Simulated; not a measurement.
# Ti2Cl2C, a composed functional: a self-consistent calculation at fixed positions

Program: an electronic-structure code (development build), plane waves with its own PAW datasets. The cell is a known structure type with other elements put in, at an estimated volume. It was generated, and needn't be a real material.

## Input

Lengths are in Å, energies in eV and positions fractional. Keys for the starting density, mixing and convergence are left out.

```yaml
crystal:
  lattice:
    - [3.35796368, 0.0, 0.0]
    - [-1.67898184, 2.90808459, 0.0]
    - [0.0, 0.0, 8.77960018]
  atoms:
    - { symbol: Ti, position: [0.3333, 0.6667, 0.141] }
    - { symbol: Ti, position: [0.6667, 0.3333, 0.859] }
    - { symbol: Cl, position: [0.3333, 0.6667, 0.667] }
    - { symbol: Cl, position: [0.6667, 0.3333, 0.333] }
    - { symbol: C, position: [0.0, 0.0, 0.0] }
kpoints:
  mp_grid: { grid: [6, 6, 2], shift: [0.0, 0.0, 0.5] }
magnetization:
  spin_polarized: false
scf:
  occupations: { method: fermi_dirac }
  lower_state_search: "off"
hamiltonian:
  pseudopotentials: { kind: paw }
  xc: { exchange: { b88: 0.32, pbe: 0.68 }, correlation: pbesol }
basis:
  ecutwfc: 420
```

## Result

- Free energy: -7435.7737 eV per cell, -1487.1547 eV per atom (its zero depends on the PAW datasets)
- Energy extrapolated to zero smearing: -7435.7412 eV per cell
- Valence electrons: 42
- k-points at the start of the run: 21
- Spin: not polarised

Electrons near each atom are the smooth valence density's integral over a sphere (radii in Å: Ti 1.40, Cl 1.28, C 1.06). The spheres may overlap, only waves up to 11 Å⁻¹ are summed, and the values aren't ionic charges.

| Atom | Electrons |
|---|---|
| Ti 1 | 10.85 |
| Ti 2 | 10.85 |
| Cl 3 | 6.25 |
| Cl 4 | 6.25 |
| C 5 | 3.68 |

Long-wave Fourier components of the smooth valence density, as its integral over the cell times exp(-iG·r), in electrons:

| h k l | d, Å | Re | Im |
|---|---|---|---|
| 0 0 1 | 8.780 | 11.5 | 0.00 |
| 0 0 2 | 4.390 | -5.39 | 0.00 |
| 0 0 3 | 2.926 | -3.41 | 0.00 |
| 0 1 0 | 2.908 | -8.07 | 0.00 |
| 1 0 0 | 2.908 | -8.07 | 0.00 |
| 1 -1 0 | 2.908 | -8.08 | 0.00 |
| 0 1 1 | 2.761 | 3.82 | 0.00 |
| 0 1 -1 | 2.761 | -5.00 | 0.00 |
| 1 0 1 | 2.761 | -5.00 | 0.00 |
| 1 0 -1 | 2.761 | 3.82 | 0.00 |
| 1 -1 1 | 2.761 | 3.81 | 0.00 |
| 1 -1 -1 | 2.761 | -5.01 | 0.00 |
| 0 1 2 | 2.424 | 17.9 | 0.00 |
| 0 1 -2 | 2.424 | -9.56 | 0.00 |

This state isn't known to be the ground state.
